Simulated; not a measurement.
# NdSe2K, r2SCAN: a self-consistent calculation at fixed positions

Program: an electronic-structure code (development build), plane waves with its own PAW datasets. The cell is a known structure type with other elements put in, at an estimated volume. It was generated, and needn't be a real material.

## Input

Lengths are in Å, energies in eV and positions fractional. Keys for the starting density, mixing and convergence are left out.

```yaml
crystal:
  lattice:
    - [2.214594, 3.835786, 0.0]
    - [-2.214594, 3.835786, 0.0]
    - [0.0, -2.557191, 7.881011]
  atoms:
    - { symbol: Nd, position: [0.0, 0.0, 0.0] }
    - { symbol: Se, position: [0.26155, 0.26155, 0.78465] }
    - { symbol: Se, position: [0.73845, 0.73845, 0.21535] }
    - { symbol: K, position: [0.5, 0.5, 0.5] }
kpoints:
  mp_grid: { grid: [5, 5, 3], shift: [0.0, 0.0, 0.5] }
magnetization:
  spin_polarized: false
scf:
  occupations: { method: fermi_dirac }
  lower_state_search: standard
hamiltonian:
  pseudopotentials: { kind: paw }
  xc: r2scan
basis:
  ecutwfc: 500
```

## Result

- Free energy: -19848.9765 eV per cell, -4962.2441 eV per atom (its zero depends on the PAW datasets)
- Energy extrapolated to zero smearing: -19848.7883 eV per cell
- Valence electrons: 55
- k-points at the start of the run: 24
- Spin: not polarised

Electrons near each atom are the smooth valence density's integral over a sphere (radii in Å: Nd 1.40, Se 1.40, K 1.40). The spheres may overlap, only waves up to 11 Å⁻¹ are summed, and the values aren't ionic charges.

| Atom | Electrons |
|---|---|
| Nd 1 | 11.37 |
| Se 2 | 15.07 |
| Se 3 | 15.07 |
| K 4 | 7.83 |

Long-wave Fourier components of the smooth valence density, as its integral over the cell times exp(-iG·r), in electrons:

| h k l | d, Å | Re | Im |
|---|---|---|---|
| 0 0 1 | 7.881 | 10.7 | 0.00 |
| 0 0 2 | 3.941 | -8.40 | 0.00 |
| 0 1 0 | 3.786 | 0.39 | 0.00 |
| 1 0 0 | 3.786 | 0.39 | 0.00 |
| 1 1 -1 | 3.786 | 0.39 | 0.00 |
| 0 1 -1 | 3.648 | -10.4 | 0.00 |
| 1 0 -1 | 3.648 | -10.4 | 0.00 |
| 1 1 0 | 3.648 | -10.4 | 0.00 |
| 0 1 1 | 3.218 | 34.4 | 0.00 |
| 1 0 1 | 3.218 | 34.4 | 0.00 |
| 1 1 -2 | 3.218 | 34.4 | 0.00 |
| 0 1 -2 | 2.979 | -6.29 | 0.00 |
| 1 0 -2 | 2.979 | -6.29 | 0.00 |
| 1 1 1 | 2.979 | -6.29 | 0.00 |

This state isn't known to be the ground state.
